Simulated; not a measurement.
# Y2Zn2, a composed functional: a self-consistent calculation at fixed positions

Program: an electronic-structure code (development build), plane waves with its own PAW datasets. The cell is a crystal's, with a point defect. It was generated, and needn't be a real material.

## Input

Lengths are in Å, energies in eV and positions fractional. Keys for the starting density, mixing and convergence are left out.

```yaml
crystal:
  lattice:
    - [7.294688, -0.035493, -0.014741]
    - [-0.017746, 3.630885, -0.044811]
    - [-0.00737, -0.044811, 3.574191]
  atoms:
    - { symbol: "Y", position: [0.026871, 0.963784, 0.988505] }
    - { symbol: Zn, position: [0.527679, 0.959222, 0.003741] }
    - { symbol: Zn, position: [0.257532, 0.421863, 0.424564] }
    - { symbol: "Y", position: [0.772251, 0.463249, 0.569944] }
kpoints:
  mp_grid: { grid: [2, 3, 4], shift: [0, 0, 0] }
magnetization:
  spin_polarized: false
scf:
  occupations: { method: fermi_dirac }
hamiltonian:
  pseudopotentials: { kind: paw }
  xc:
    exchange: pbe
    correlation: pbe
    exx: { coeff: 0.277, omega: 0.232 }
basis:
  ecutwfc: 420
```

## Result

The hybrid ran on the mesh above. Its free energy and density were then corrected to a 3×5×5 mesh, by adding the change that a PBE run showed between the two meshes.

- Free energy: -14339.9654 eV per cell, -3584.9913 eV per atom (its zero depends on the PAW datasets)
- Valence electrons: 46
- k-points at the start of the run: 14
- Spin: not polarised

Electrons near each atom are the smooth valence density's integral over a sphere (radii in Å: Y 1.40, Zn 1.40). The spheres may overlap, only waves up to 11 Å⁻¹ are summed, and the values aren't ionic charges.

| Atom | Electrons |
|---|---|
| Y 1 | 8.98 |
| Zn 2 | 11.02 |
| Zn 3 | 11.05 |
| Y 4 | 8.98 |

Long-wave Fourier components of the smooth valence density, as its integral over the cell times exp(-iG·r), in electrons:

| h k l | d, Å | Re | Im |
|---|---|---|---|
| 1 0 0 | 7.294 | -0.86 | -1.43 |
| 2 0 0 | 3.647 | -0.62 | -2.62 |
| 0 1 0 | 3.630 | 0.82 | -2.06 |
| 0 0 1 | 3.573 | 1.61 | -1.37 |
| 1 -1 0 | 3.263 | -0.32 | 3.83 |
| 1 1 0 | 3.237 | -6.47 | 1.96 |
| 1 0 -1 | 3.214 | 2.77 | 2.31 |
| 1 0 1 | 3.204 | -9.75 | 4.48 |
| 2 -1 0 | 2.586 | 20.2 | -13.1 |
| 0 1 -1 | 2.579 | 22.6 | 5.51 |
| 2 1 0 | 2.560 | 23.2 | 1.58 |
| 2 0 -1 | 2.558 | 21.8 | -7.59 |
| 2 0 1 | 2.547 | 21.5 | -3.84 |
| 0 1 1 | 2.515 | 19.6 | 8.37 |

This state isn't known to be the ground state.
